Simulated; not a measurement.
# Yb2Co2S6, r2SCAN: a self-consistent calculation at fixed positions

Program: an electronic-structure code (development build), plane waves with its own PAW datasets. The cell is a known structure type with other elements put in, at an estimated volume. It was generated, and needn't be a real material.

## Input

Lengths are in Å, energies in eV and positions fractional. Keys for the starting density, mixing and convergence are left out.

```yaml
crystal:
  lattice:
    - [3.76088729, 0.0, 0.0]
    - [1.88044315, -5.74117787, 0.0]
    - [0.0, 0.0, -8.61955502]
  atoms:
    - { symbol: Yb, position: [0.75591, 0.48818, 0.75] }
    - { symbol: Yb, position: [0.24409, 0.51182, 0.25] }
    - { symbol: Co, position: [0.0, 0.0, 0.0] }
    - { symbol: Co, position: [0.0, 0.0, 0.5] }
    - { symbol: S, position: [0.35875, 0.2825, 0.94321] }
    - { symbol: S, position: [0.64125, 0.7175, 0.44321] }
    - { symbol: S, position: [0.64125, 0.7175, 0.05679] }
    - { symbol: S, position: [0.35875, 0.2825, 0.55679] }
    - { symbol: S, position: [0.08305, 0.8339, 0.75] }
    - { symbol: S, position: [0.91695, 0.1661, 0.25] }
kpoints:
  mp_grid: { grid: [5, 3, 2], shift: [0.5, 0.0, 0.5] }
magnetization:
  spin_polarized: true
scf:
  occupations: { method: fermi_dirac, width: 0.0217 }
hamiltonian:
  pseudopotentials: { kind: paw }
  xc: r2scan
basis:
  ecutwfc: 500
```

## Result

- Free energy: -43320.2192 eV per cell, -4332.0219 eV per atom (its zero depends on the PAW datasets)
- Energy extrapolated to zero smearing: -43320.2111 eV per cell
- Valence electrons: 118
- k-points at the start of the run: 15 (the crystal's symmetry wasn't imposed)
- Spin: collinear
- Total spin moment of the cell: about 2.2 μB

Electrons near each atom are the smooth valence density's integral over a sphere (radii in Å: Yb 1.40, Co 1.39, S 1.32). The spheres may overlap, only waves up to 11 Å⁻¹ are summed, and the values aren't ionic charges. The spin moments are the program's own, from other spheres that don't overlap.

| Atom | Electrons | Spin moment, μB |
|---|---|---|
| Yb 1 | 21.94 | -0.62 |
| Yb 2 | 21.94 | -0.62 |
| Co 3 | 16.30 | 2.01 |
| Co 4 | 16.30 | 2.01 |
| S 5 | 5.33 | -0.11 |
| S 6 | 5.33 | -0.11 |
| S 7 | 5.33 | -0.10 |
| S 8 | 5.33 | -0.10 |
| S 9 | 5.38 | -0.05 |
| S 10 | 5.38 | -0.05 |

Long-wave Fourier components of the smooth valence density, as its integral over the cell times exp(-iG·r), in electrons:

| h k l | d, Å | Re | Im |
|---|---|---|---|
| 0 1 0 | 5.741 | -10.3 | 0.00 |
| 0 1 1 | 4.778 | 1.35 | 0.00 |
| 0 1 -1 | 4.778 | -1.35 | 0.00 |
| 0 0 2 | 4.310 | -5.93 | 0.00 |
| 1 0 0 | 3.574 | 25.4 | 0.00 |
| 1 1 0 | 3.574 | 25.5 | 0.00 |
| 0 1 2 | 3.447 | 56.3 | 0.00 |
| 0 1 -2 | 3.447 | 56.3 | 0.00 |
| 1 0 1 | 3.301 | -28.0 | 0.00 |
| 1 0 -1 | 3.301 | 28.0 | 0.00 |
| 1 1 1 | 3.301 | 28.0 | 0.00 |
| 1 1 -1 | 3.301 | -28.0 | 0.00 |
| 0 2 0 | 2.871 | 44.5 | 0.00 |
| 1 0 2 | 2.751 | 14.7 | 0.00 |

This state isn't known to be the ground state.
